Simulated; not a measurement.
# V2Te2, PBE: a self-consistent calculation at fixed positions

Program: an electronic-structure code (development build), plane waves with its own PAW datasets. The cell is a known structure type with other elements put in, at an estimated volume. It was generated, and needn't be a real material.

## Input

Lengths are in Å, energies in eV and positions fractional. Keys for the starting density, mixing and convergence are left out.

```yaml
crystal:
  lattice:
    - [3.20086634, 3.20086634, 0.0]
    - [-3.20086634, 3.20086634, 0.0]
    - [0.0, 0.0, 6.40173268]
  atoms:
    - { symbol: V, position: [0.0, 0.0, 0.0], spin: 3.0 }
    - { symbol: V, position: [0.5, 0.5, 0.5], spin: 3.0 }
    - { symbol: Te, position: [0.5, 0.0, 0.25] }
    - { symbol: Te, position: [0.0, 0.5, 0.75] }
kpoints:
  mp_grid: { grid: [4, 4, 3], shift: [0.5, 0.5, 0.5] }
magnetization:
  spin_polarized: true
scf:
  occupations: { method: fermi_dirac, width: 0.0638 }
hamiltonian:
  pseudopotentials: { kind: paw }
  xc: pbe
basis:
  ecutwfc: 420
```

## Result

- Free energy: -19784.2088 eV per cell, -4946.0522 eV per atom (its zero depends on the PAW datasets)
- Energy extrapolated to zero smearing: -19784.1781 eV per cell
- Valence electrons: 58
- k-points at the start of the run: 6
- Spin: collinear
- Total spin moment of the cell: about 6.0 μB

Electrons near each atom are the smooth valence density's integral over a sphere (radii in Å: V 1.40, Te 1.40). The spheres may overlap, only waves up to 11 Å⁻¹ are summed, and the values aren't ionic charges. The spin moments are the program's own, from other spheres that don't overlap.

| Atom | Electrons | Spin moment, μB |
|---|---|---|
| V 1 | 11.82 | 2.62 |
| V 2 | 11.82 | 2.62 |
| Te 3 | 14.21 | -0.13 |
| Te 4 | 14.21 | -0.13 |

Long-wave Fourier components of the smooth valence density, as the integral over the cell of the density times exp(-iG·r), in electrons:

| h k l | d, Å | Re | Im |
|---|---|---|---|
| 0 1 1 | 3.696 | 18.9 | -22.1 |
| 0 1 -1 | 3.696 | 18.9 | 22.1 |
| 1 0 1 | 3.696 | 18.9 | 22.1 |
| 1 0 -1 | 3.696 | 18.9 | -22.1 |
| 0 0 2 | 3.201 | -2.40 | 0.00 |
| 1 1 0 | 3.201 | -2.40 | 0.00 |
| 1 -1 0 | 3.201 | -2.40 | 0.00 |
| 0 2 0 | 2.263 | 27.2 | 0.00 |
| 1 1 2 | 2.263 | 27.2 | 0.00 |
| 1 1 -2 | 2.263 | 27.2 | 0.00 |
| 1 -1 2 | 2.263 | 27.2 | 0.00 |
| 1 -1 -2 | 2.263 | 27.2 | 0.00 |
| 2 0 0 | 2.263 | 27.2 | 0.00 |
| 0 1 3 | 1.930 | 11.1 | 11.2 |

This state isn't known to be the ground state.
